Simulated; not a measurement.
# Si2S2Hf2, PBE: a self-consistent calculation at fixed positions

Program: an electronic-structure code (development build), plane waves with its own PAW datasets. The cell is strained, with displaced atoms. It was generated, and needn't be a real material.

## Input

Lengths are in Å, energies in eV and positions fractional. Keys for the starting density, mixing and convergence are left out.

```yaml
crystal:
  lattice:
    - [3.541589, 0.019924, -0.030134]
    - [0.019924, 3.539281, -0.011863]
    - [-0.068486, -0.026961, 8.091798]
  atoms:
    - { symbol: Si, position: [0.997991, 0.924371, 0.955056] }
    - { symbol: Si, position: [0.536996, 0.418949, 0.003328] }
    - { symbol: S, position: [0.017697, 0.489047, 0.614084] }
    - { symbol: S, position: [0.532023, 0.009439, 0.423815] }
    - { symbol: Hf, position: [0.056867, 0.585598, 0.21671] }
    - { symbol: Hf, position: [0.489635, 0.018337, 0.708071] }
kpoints:
  mp_grid: { grid: [5, 5, 3], shift: [0.0, 0.5, 0.5] }
magnetization:
  spin_polarized: false
scf:
  occupations: { method: fermi_dirac }
  lower_state_search: "off"
hamiltonian:
  pseudopotentials: { kind: paw }
  xc: pbe
basis:
  ecutwfc: 420
```

## Result

- Free energy: -34522.0097 eV per cell, -5753.6683 eV per atom (its zero depends on the PAW datasets)
- Energy extrapolated to zero smearing: -34521.9917 eV per cell
- Valence electrons: 72
- k-points at the start of the run: 38
- Spin: not polarised

Electrons near each atom are the smooth valence density's integral over a sphere (radii in Å: Si 1.40, S 1.32, Hf 1.40). The spheres may overlap, only waves up to 11 Å⁻¹ are summed, and the values aren't ionic charges.

| Atom | Electrons |
|---|---|
| Si 1 | 3.80 |
| Si 2 | 3.77 |
| S 3 | 5.52 |
| S 4 | 5.47 |
| Hf 5 | 24.04 |
| Hf 6 | 24.30 |

Long-wave Fourier components of the smooth valence density, as the integral over the cell of the density times exp(-iG·r), in electrons:

| h k l | d, Å | Re | Im |
|---|---|---|---|
| 0 0 1 | 8.091 | -3.44 | 1.62 |
| 0 0 2 | 4.045 | -29.7 | -18.2 |
| 1 0 0 | 3.541 | -1.12 | -7.27 |
| 0 1 0 | 3.539 | 2.64 | 7.13 |
| 1 0 -1 | 3.264 | 13.3 | 29.7 |
| 0 1 -1 | 3.250 | -19.6 | -27.1 |
| 0 1 1 | 3.235 | 2.62 | 32.6 |
| 1 0 1 | 3.224 | 4.09 | -31.4 |
| 0 0 3 | 2.697 | 4.00 | 1.59 |
| 1 0 -2 | 2.687 | 2.59 | 7.94 |
| 0 1 -2 | 2.672 | -2.62 | -7.88 |
| 0 1 2 | 2.655 | 1.82 | -4.10 |
| 1 0 2 | 2.642 | -4.16 | 4.92 |
| 1 1 0 | 2.517 | -27.3 | 13.7 |

This state isn't known to be the ground state.
